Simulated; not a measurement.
# O8Er2Cr2, PBE: a self-consistent calculation at fixed positions

Program: an electronic-structure code (development build), plane waves with its own PAW datasets. The cell is strained, with displaced atoms. It was generated, and needn't be a real material.

## Input

Lengths are in Å, energies in eV and positions fractional. Keys for the starting density, mixing and convergence are left out.

```yaml
crystal:
  lattice:
    - [-3.523167, 3.517176, 3.017602]
    - [3.549024, -3.528875, 3.060373]
    - [3.469391, 3.475099, -3.030926]
  atoms:
    - { symbol: O, position: [0.639774, 0.207469, 0.43938] }
    - { symbol: O, position: [0.181359, 0.251648, 0.552295] }
    - { symbol: O, position: [0.261229, 0.199097, 0.053133] }
    - { symbol: O, position: [0.199529, 0.642995, 0.954417] }
    - { symbol: O, position: [0.363332, 0.808394, 0.552461] }
    - { symbol: O, position: [0.828063, 0.386353, 0.092515] }
    - { symbol: O, position: [0.752893, 0.80545, 0.941338] }
    - { symbol: O, position: [0.819465, 0.746492, 0.434232] }
    - { symbol: Er, position: [0.887676, 0.136781, 0.752858] }
    - { symbol: Er, position: [0.142071, 0.876228, 0.255876] }
    - { symbol: Cr, position: [0.612542, 0.355918, 0.22292] }
    - { symbol: Cr, position: [0.367178, 0.634046, 0.752531] }
kpoints:
  mp_grid: { grid: [4, 4, 4], shift: [0.0, 0.5, 0.0] }
magnetization:
  spin_polarized: false
scf:
  occupations: { method: fermi_dirac }
  lower_state_search: "off"
hamiltonian:
  pseudopotentials: { kind: paw }
  xc: pbe
basis:
  ecutwfc: 420
```

## Result

- Free energy: -35475.3169 eV per cell, -2956.2764 eV per atom (its zero depends on the PAW datasets)
- Energy extrapolated to zero smearing: -35474.7476 eV per cell
- Valence electrons: 120
- k-points at the start of the run: 32
- Spin: not polarised

Electrons near each atom are the smooth valence density's integral over a sphere (radii in Å: O 0.95, Er 1.40, Cr 1.40). The spheres may overlap, only waves up to 11 Å⁻¹ are summed, and the values aren't ionic charges.

| Atom | Electrons |
|---|---|
| O 1 | 5.72 |
| O 2 | 5.67 |
| O 3 | 5.79 |
| O 4 | 5.75 |
| O 5 | 5.73 |
| O 6 | 5.83 |
| O 7 | 5.64 |
| O 8 | 5.64 |
| Er 9 | 20.20 |
| Er 10 | 20.37 |
| Cr 11 | 16.33 |
| Cr 12 | 15.32 |

Long-wave Fourier components of the smooth valence density, as its integral over the cell times exp(-iG·r), in electrons:

| h k l | d, Å | Re | Im |
|---|---|---|---|
| 1 -1 0 | 4.991 | -3.63 | -0.80 |
| 0 0 1 | 4.915 | 1.34 | -1.79 |
| 0 1 0 | 4.614 | 9.15 | -0.91 |
| 0 1 -1 | 4.595 | -10.4 | -0.61 |
| 1 0 0 | 4.579 | 10.1 | -3.61 |
| 1 0 -1 | 4.575 | 7.10 | -1.46 |
| 1 -1 -1 | 3.509 | 57.6 | -2.69 |
| 1 -1 1 | 3.496 | -56.2 | 1.81 |
| 1 1 -1 | 3.039 | -2.15 | 0.80 |
| 1 -2 0 | 2.811 | 2.98 | 1.04 |
| 1 -2 1 | 2.804 | 3.89 | 0.94 |
| 2 -1 -1 | 2.790 | -2.81 | -1.75 |
| 2 -1 0 | 2.788 | 3.05 | 4.71 |
| 0 1 1 | 2.780 | -4.25 | -0.78 |

This state isn't known to be the ground state.
